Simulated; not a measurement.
# MnO4H8, a composed functional: a self-consistent calculation at fixed positions

Program: an electronic-structure code (development build), plane waves with its own PAW datasets. The system is an isolated atom, molecule or cluster in a periodic box.

## Input

Lengths are in Å, energies in eV and positions fractional. Keys for the starting density, mixing and convergence are left out.

```yaml
crystal:
  lattice:
    - [11.816044, 0.0, 0.0]
    - [0.0, 11.816044, 0.0]
    - [0.0, 0.0, 11.816044]
  atoms:
    - { symbol: Mn, position: [0.5, 0.5, 0.5], spin: 4.5 }
    - { symbol: O, position: [0.600231199, 0.600231199, 0.600231199] }
    - { symbol: H, position: [0.601857562, 0.601857562, 0.682290741] }
    - { symbol: H, position: [0.655479682, 0.655479682, 0.575046503] }
    - { symbol: O, position: [0.600231199, 0.399768801, 0.399768801] }
    - { symbol: H, position: [0.655479682, 0.344520318, 0.424953497] }
    - { symbol: H, position: [0.601857562, 0.398142438, 0.317709259] }
    - { symbol: O, position: [0.399768801, 0.600231199, 0.399768801] }
    - { symbol: H, position: [0.344520318, 0.655479682, 0.424953497] }
    - { symbol: H, position: [0.398142438, 0.601857562, 0.317709259] }
    - { symbol: O, position: [0.399768801, 0.399768801, 0.600231199] }
    - { symbol: H, position: [0.398142438, 0.398142438, 0.682290741] }
    - { symbol: H, position: [0.344520318, 0.344520318, 0.575046503] }
kpoints:
  mp_grid: { grid: [1, 1, 1], shift: [0.0, 0.0, 0.0] }
magnetization:
  spin_polarized: true
scf:
  occupations: { method: methfessel_paxton, width: 0.0387 }
hamiltonian:
  pseudopotentials: { kind: paw }
  xc: { exchange: { slater: 0.27, pbe: 0.73 }, correlation: lda }
basis:
  ecutwfc: 420
```

## Result

- Free energy: -6308.8095 eV per cell, -485.2930 eV per atom (its zero depends on the PAW datasets)
- Energy extrapolated to zero smearing: -6308.8097 eV per cell
- Valence electrons: 47
- k-points at the start of the run: 1
- Spin: collinear
- Total spin moment of the cell: about 5.0 μB

Electrons near each atom are the smooth valence density's integral over a sphere (radii in Å: Mn 1.40, O 0.95, H 0.66). The spheres may overlap, only waves up to 11 Å⁻¹ are summed, and the values aren't ionic charges. The spin moments are the program's own, from other spheres that don't overlap.

| Atom | Electrons | Spin moment, μB |
|---|---|---|
| Mn 1 | 14.32 | 3.78 |
| O 2 | 6.01 | 0.01 |
| H 3 | 1.03 | 0.01 |
| H 4 | 1.03 | 0.00 |
| O 5 | 6.01 | 0.01 |
| H 6 | 1.03 | 0.00 |
| H 7 | 1.03 | 0.01 |
| O 8 | 6.01 | 0.01 |
| H 9 | 1.03 | 0.00 |
| H 10 | 1.03 | 0.01 |
| O 11 | 6.01 | 0.01 |
| H 12 | 1.03 | 0.01 |
| H 13 | 1.03 | 0.00 |

Long-wave Fourier components of the smooth valence density, as its integral over the cell times exp(-iG·r), in electrons:

| h k l | d, Å | Re | Im |
|---|---|---|---|
| 0 0 1 | 11.816 | -38.5 | 0.00 |
| 0 1 0 | 11.816 | -38.7 | 0.00 |
| 1 0 0 | 11.816 | -38.7 | 0.00 |
| 0 1 1 | 8.355 | 32.2 | 0.00 |
| 0 1 -1 | 8.355 | 32.2 | 0.00 |
| 1 0 1 | 8.355 | 32.2 | 0.00 |
| 1 0 -1 | 8.355 | 32.2 | 0.00 |
| 1 1 0 | 8.355 | 32.6 | 0.00 |
| 1 -1 0 | 8.355 | 32.6 | 0.00 |
| 1 1 1 | 6.822 | -27.5 | -6.63 |
| 1 1 -1 | 6.822 | -27.5 | 6.63 |
| 1 -1 1 | 6.822 | -27.5 | 6.63 |
| 1 -1 -1 | 6.822 | -27.5 | -6.63 |
| 0 0 2 | 5.908 | 20.0 | 0.00 |

This state isn't known to be the ground state.
